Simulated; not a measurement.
# Ca2Pt2Ge2H2Si4Y4Au4, PBEsol: a self-consistent calculation at fixed positions

Program: an electronic-structure code (development build), plane waves with its own PAW datasets. The cell is a stack of two films. It was generated, and needn't be a real material.

## Input

Lengths are in Å, energies in eV and positions fractional. Keys for the starting density, mixing and convergence are left out.

```yaml
crystal:
  lattice:
    - [7.844189, -0.009394, -0.004727]
    - [-0.005084, 4.257308, 0.000123]
    - [-0.007225, 0.000348, 12.012469]
  atoms:
    - { symbol: Ca, position: [0.028732, 0.902861, 0.076919] }
    - { symbol: Ca, position: [0.725315, 0.420244, 0.257736] }
    - { symbol: Pt, position: [0.380982, 0.413845, 0.087382] }
    - { symbol: Pt, position: [0.394702, 0.916843, 0.257808] }
    - { symbol: Ge, position: [0.554515, 0.918876, 0.094173] }
    - { symbol: Ge, position: [0.219014, 0.40153, 0.261157] }
    - { symbol: H, position: [0.875365, 0.423652, 0.084034] }
    - { symbol: H, position: [0.886598, 0.908947, 0.262235] }
    - { symbol: Si, position: [0.107908, 0.956876, 0.512357] }
    - { symbol: Si, position: [0.099878, 0.456164, 0.817025] }
    - { symbol: Si, position: [0.608724, 0.475485, 0.406029] }
    - { symbol: Si, position: [0.602462, 0.983007, 0.716723] }
    - { symbol: "Y", position: [0.329322, 0.472298, 0.599219] }
    - { symbol: "Y", position: [0.327179, 0.967716, 0.91945] }
    - { symbol: "Y", position: [0.837594, 0.458725, 0.609155] }
    - { symbol: "Y", position: [0.818151, 0.957179, 0.917789] }
    - { symbol: Au, position: [0.557841, 0.951091, 0.505328] }
    - { symbol: Au, position: [0.551713, 0.464915, 0.811278] }
    - { symbol: Au, position: [0.061269, 0.462005, 0.40002] }
    - { symbol: Au, position: [0.053231, 0.948965, 0.716467] }
kpoints:
  mp_grid: { grid: [3, 4, 2], shift: [0.0, 0.5, 0.5] }
magnetization:
  spin_polarized: false
scf:
  occupations: { method: fermi_dirac }
  lower_state_search: "off"
hamiltonian:
  pseudopotentials: { kind: paw }
  xc: pbesol
basis:
  ecutwfc: 420
```

## Result

- Free energy: -106590.8510 eV per cell, -5329.5425 eV per atom (its zero depends on the PAW datasets)
- Energy extrapolated to zero smearing: -106590.6708 eV per cell
- Valence electrons: 222
- k-points at the start of the run: 12
- Spin: not polarised

Electrons near each atom are the smooth valence density's integral over a sphere (radii in Å: Ca 1.40, Pt 1.40, Ge 1.40, H 0.66, Si 1.40, Y 1.40, Au 1.40). The spheres may overlap, only waves up to 11 Å⁻¹ are summed, and the values aren't ionic charges.

| Atom | Electrons |
|---|---|
| Ca 1 | 8.57 |
| Ca 2 | 8.90 |
| Pt 3 | 17.10 |
| Pt 4 | 17.01 |
| Ge 5 | 13.29 |
| Ge 6 | 13.64 |
| H 7 | 0.58 |
| H 8 | 0.56 |
| Si 9 | 3.36 |
| Si 10 | 3.33 |
| Si 11 | 3.78 |
| Si 12 | 3.48 |
| Y 13 | 8.84 |
| Y 14 | 8.97 |
| Y 15 | 8.83 |
| Y 16 | 8.92 |
| Au 17 | 18.01 |
| Au 18 | 18.00 |
| Au 19 | 18.20 |
| Au 20 | 18.10 |

Long-wave Fourier components of the smooth valence density, as its integral over the cell times exp(-iG·r), in electrons:

| h k l | d, Å | Re | Im |
|---|---|---|---|
| 0 0 1 | 12.012 | -1.52 | -10.2 |
| 1 0 0 | 7.844 | -26.5 | -21.9 |
| 1 0 -1 | 6.572 | 2.41 | -15.6 |
| 1 0 1 | 6.564 | -37.1 | 8.49 |
| 0 0 2 | 6.006 | -12.6 | -8.04 |
| 1 0 -2 | 4.772 | -2.90 | 1.13 |
| 1 0 2 | 4.766 | -10.7 | 21.5 |
| 0 1 0 | 4.257 | -0.34 | 2.02 |
| 0 1 1 | 4.013 | 8.37 | 12.7 |
| 0 1 -1 | 4.013 | 18.1 | -7.06 |
| 0 0 3 | 4.004 | -7.88 | -6.81 |
| 2 0 0 | 3.922 | 32.4 | -9.32 |
| 1 -1 0 | 3.745 | -0.40 | 9.27 |
| 1 1 0 | 3.738 | -10.3 | 4.83 |

This state isn't known to be the ground state.
